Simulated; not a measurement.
# Rh2Pb4, PBE: a self-consistent calculation at fixed positions

Program: an electronic-structure code (development build), plane waves with its own PAW datasets. The cell is a known structure type with other elements put in, then strained and with its atoms displaced. It was generated, and needn't be a real material.

## Input

Lengths are in Å, energies in eV and positions fractional. Keys for the starting density, mixing and convergence are left out.

```yaml
crystal:
  lattice:
    - [-3.402026, 3.451382, 3.008617]
    - [3.352059, -3.402827, 2.892882]
    - [3.429649, 3.430449, -2.951578]
  atoms:
    - { symbol: Rh, position: [0.232476, 0.185558, 0.955665] }
    - { symbol: Rh, position: [0.798377, 0.764413, 0.009441] }
    - { symbol: Pb, position: [0.663193, 0.153114, 0.8181] }
    - { symbol: Pb, position: [0.187343, 0.386792, 0.475585] }
    - { symbol: Pb, position: [0.344126, 0.832448, 0.093002] }
    - { symbol: Pb, position: [0.819031, 0.661737, 0.521645] }
kpoints:
  mp_grid: { grid: [4, 4, 4], shift: [0.5, 0.5, 0.0] }
magnetization:
  spin_polarized: false
scf:
  occupations: { method: fermi_dirac, width: 0.0132 }
  lower_state_search: "off"
hamiltonian:
  pseudopotentials: { kind: paw }
  xc: pbe
basis:
  ecutwfc: 420
```

## Result

- Free energy: -60430.6232 eV per cell, -10071.7705 eV per atom (its zero depends on the PAW datasets)
- Energy extrapolated to zero smearing: -60430.6220 eV per cell
- Valence electrons: 90
- k-points at the start of the run: 32
- Spin: not polarised

Electrons near each atom are the smooth valence density's integral over a sphere (radii in Å: Rh 1.40, Pb 1.40). The spheres may overlap, only waves up to 11 Å⁻¹ are summed, and the values aren't ionic charges.

| Atom | Electrons |
|---|---|
| Rh 1 | 16.31 |
| Rh 2 | 16.21 |
| Pb 3 | 12.06 |
| Pb 4 | 12.03 |
| Pb 5 | 12.13 |
| Pb 6 | 12.13 |

Long-wave Fourier components of the smooth valence density, as its integral over the cell times exp(-iG·r), in electrons:

| h k l | d, Å | Re | Im |
|---|---|---|---|
| 0 0 1 | 4.850 | 19.9 | 6.69 |
| 1 -1 0 | 4.810 | 15.2 | -4.43 |
| 1 0 0 | 4.516 | 2.84 | -0.46 |
| 1 0 -1 | 4.489 | 1.27 | -1.83 |
| 0 1 -1 | 4.443 | 11.4 | -0.97 |
| 0 1 0 | 4.414 | 4.44 | 3.55 |
| 1 -1 1 | 3.441 | 7.61 | -6.41 |
| 1 -1 -1 | 3.390 | 1.94 | -5.67 |
| 1 1 -1 | 2.950 | 6.43 | -5.00 |
| 2 -1 0 | 2.740 | 23.8 | -0.29 |
| 1 0 1 | 2.737 | -12.8 | -3.21 |
| 2 -1 -1 | 2.721 | -16.7 | 0.04 |
| 0 1 -2 | 2.721 | -23.5 | 8.06 |
| 1 0 -2 | 2.719 | 9.53 | -6.03 |

This state isn't known to be the ground state.
